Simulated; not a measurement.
# K4Mn2Se3O12, a composed functional: a self-consistent calculation at fixed positions

Program: an electronic-structure code (development build), plane waves with its own PAW datasets. The cell is a crystal's, with a point defect. It was generated, and needn't be a real material.

## Input

Lengths are in Å, energies in eV and positions fractional. Keys for the starting density, mixing and convergence are left out.

```yaml
crystal:
  lattice:
    - [5.774525, 3.233536, -6.313724]
    - [-2.837153, 4.873954, 0.05754]
    - [2.812032, 1.683775, 6.280747]
  atoms:
    - { symbol: K, position: [0.301126, 0.515113, 0.897477] }
    - { symbol: K, position: [0.809001, 0.9898, 0.40318] }
    - { symbol: K, position: [0.188121, 0.984697, 0.610772] }
    - { symbol: K, position: [0.71215, 0.503612, 0.12326] }
    - { symbol: Mn, position: [0.998921, 0.008255, 0.985472], spin: 4.5 }
    - { symbol: Mn, position: [0.499656, 0.478617, 0.495158], spin: 4.5 }
    - { symbol: Se, position: [0.360874, 0.020221, 0.24938] }
    - { symbol: Se, position: [0.867205, 0.493783, 0.772605] }
    - { symbol: Se, position: [0.625877, 0.001852, 0.737519] }
    - { symbol: O, position: [0.496311, 0.772161, 0.257252] }
    - { symbol: O, position: [0.996364, 0.258705, 0.766102] }
    - { symbol: O, position: [0.491269, 0.225113, 0.25574] }
    - { symbol: O, position: [0.98795, 0.733725, 0.766653] }
    - { symbol: O, position: [0.257313, 0.999467, 0.029838] }
    - { symbol: O, position: [0.751116, 0.511877, 0.531118] }
    - { symbol: O, position: [0.014328, 0.743679, 0.253928] }
    - { symbol: O, position: [0.50739, 0.225305, 0.759492] }
    - { symbol: O, position: [0.248402, 0.500887, 0.48662] }
    - { symbol: O, position: [0.761591, 0.992605, 0.97049] }
    - { symbol: O, position: [0.016659, 0.252258, 0.246599] }
    - { symbol: O, position: [0.503016, 0.764044, 0.732149] }
kpoints:
  mp_grid: { grid: [2, 3, 3], shift: [0.0, 0.0, 0.0] }
magnetization:
  spin_polarized: true
scf:
  occupations: { method: cold, width: 0.0422 }
hamiltonian:
  pseudopotentials: { kind: paw }
  xc: { exchange: { slater: 0.66, rpw86: 0.34 }, correlation: lda }
basis:
  ecutwfc: 420
```

## Result

- Free energy: -36918.1543 eV per cell, -1758.0073 eV per atom (its zero depends on the PAW datasets)
- Energy extrapolated to zero smearing: -36918.1547 eV per cell
- Valence electrons: 186
- k-points at the start of the run: 10
- Spin: collinear
- Total spin moment of the cell: about 6.0 μB

Electrons near each atom are the smooth valence density's integral over a sphere (radii in Å: K 1.40, Mn 1.40, Se 1.40, O 0.95). The spheres may overlap, only waves up to 11 Å⁻¹ are summed, and the values aren't ionic charges. The spin moments are the program's own, from other spheres that don't overlap.

| Atom | Electrons | Spin moment, μB |
|---|---|---|
| K 1 | 7.83 | 0.00 |
| K 2 | 7.84 | 0.00 |
| K 3 | 7.83 | 0.00 |
| K 4 | 7.83 | 0.00 |
| Mn 5 | 13.99 | 3.60 |
| Mn 6 | 13.82 | 3.91 |
| Se 7 | 17.07 | 0.00 |
| Se 8 | 16.23 | 0.01 |
| Se 9 | 16.50 | 0.00 |
| O 10 | 5.58 | 0.03 |
| O 11 | 5.64 | 0.03 |
| O 12 | 5.80 | 0.04 |
| O 13 | 5.69 | 0.02 |
| O 14 | 5.87 | 0.03 |
| O 15 | 5.66 | 0.02 |
| O 16 | 5.26 | -0.95 |
| O 17 | 5.68 | 0.02 |
| O 18 | 5.27 | -0.87 |
| O 19 | 5.66 | 0.03 |
| O 20 | 5.27 | -0.85 |
| O 21 | 5.68 | 0.02 |

Long-wave Fourier components of the smooth valence density, as its integral over the cell times exp(-iG·r), in electrons:

| h k l | d, Å | Re | Im |
|---|---|---|---|
| 1 0 0 | 8.787 | -8.33 | 9.81 |
| 0 0 1 | 6.806 | 0.57 | 15.1 |
| 1 0 -1 | 6.291 | 42.6 | -10.2 |
| 0 1 0 | 5.639 | 15.6 | -2.00 |
| 1 -1 0 | 4.780 | 4.28 | -12.2 |
| 1 0 1 | 4.778 | 3.10 | 9.77 |
| 1 1 0 | 4.712 | 2.04 | -8.46 |
| 2 0 0 | 4.394 | 21.0 | 13.8 |
| 0 1 1 | 4.363 | 20.3 | -12.0 |
| 0 1 -1 | 4.321 | 23.1 | 10.7 |
| 2 0 -1 | 4.270 | -12.4 | 3.49 |
| 1 -1 -1 | 4.242 | 10.2 | 10.8 |
| 1 1 -1 | 4.157 | 8.28 | 1.32 |
| 1 -1 1 | 3.648 | -12.8 | -10.3 |

This state isn't known to be the ground state.
